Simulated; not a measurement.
# Ni5Th, r2SCAN0: a self-consistent calculation at fixed positions

Program: an electronic-structure code (development build), plane waves with its own PAW datasets. The cell is a known structure type with other elements put in, then strained and with its atoms displaced. It was generated, and needn't be a real material.

## Input

Lengths are in Å, energies in eV and positions fractional. Keys for the starting density, mixing and convergence are left out.

```yaml
crystal:
  lattice:
    - [2.458157, 4.394435, -0.075445]
    - [-2.600867, 4.476828, -0.092259]
    - [0.013459, -0.077504, 3.9792]
  atoms:
    - { symbol: Ni, position: [0.508519, 0.50474, 0.503007] }
    - { symbol: Ni, position: [0.482099, 0.031202, 0.483753] }
    - { symbol: Ni, position: [0.980215, 0.505538, 0.494877] }
    - { symbol: Ni, position: [0.340964, 0.314581, 0.986163] }
    - { symbol: Ni, position: [0.667433, 0.680721, 0.00987] }
    - { symbol: Th, position: [0.983763, 0.999103, 0.023224] }
kpoints:
  mp_grid: { grid: [3, 2, 3], shift: [0, 0, 0] }
magnetization:
  spin_polarized: false
scf:
  occupations: { method: fermi_dirac }
hamiltonian:
  pseudopotentials: { kind: paw }
  xc: r2scan0
basis:
  ecutwfc: 500
```

## Result

The hybrid ran on the mesh above. Its free energy and density were then corrected to a 4×4×5 mesh, by adding the change that an r2SCAN run showed between the two meshes.

- Free energy: -42452.8540 eV per cell, -7075.4757 eV per atom (its zero depends on the PAW datasets)
- Valence electrons: 102
- k-points at the start of the run: 10
- Spin: not polarised

Electrons near each atom are the smooth valence density's integral over a sphere (radii in Å: Ni 1.38, Th 1.40). The spheres may overlap, only waves up to 11 Å⁻¹ are summed, and the values aren't ionic charges.

| Atom | Electrons |
|---|---|
| Ni 1 | 17.81 |
| Ni 2 | 17.89 |
| Ni 3 | 17.86 |
| Ni 4 | 17.90 |
| Ni 5 | 17.90 |
| Th 6 | 8.44 |

Long-wave Fourier components of the smooth valence density, as the integral over the cell of the density times exp(-iG·r), in electrons:

| h k l | d, Å | Re | Im |
|---|---|---|---|
| 0 1 0 | 4.454 | -22.2 | -2.21 |
| 1 1 0 | 4.431 | -27.0 | -0.45 |
| 1 0 0 | 4.333 | -25.4 | 2.15 |
| 0 0 1 | 3.977 | -9.36 | -2.28 |
| 1 1 -1 | 3.018 | 3.26 | 0.43 |
| 0 1 -1 | 3.003 | 5.00 | 3.51 |
| 1 0 -1 | 2.950 | 1.36 | -0.07 |
| 0 1 1 | 2.932 | 7.98 | -0.18 |
| 1 0 1 | 2.910 | 4.58 | -0.19 |
| 1 1 1 | 2.905 | -0.03 | 3.13 |
| 1 2 0 | 2.587 | 15.3 | 6.00 |
| 1 -1 0 | 2.529 | 15.4 | -6.85 |
| 2 1 0 | 2.516 | 15.0 | -1.05 |
| 0 2 0 | 2.227 | 19.7 | -6.30 |

This state isn't known to be the ground state. Spin polarisation was switched off, and a magnetic state may lie much lower.
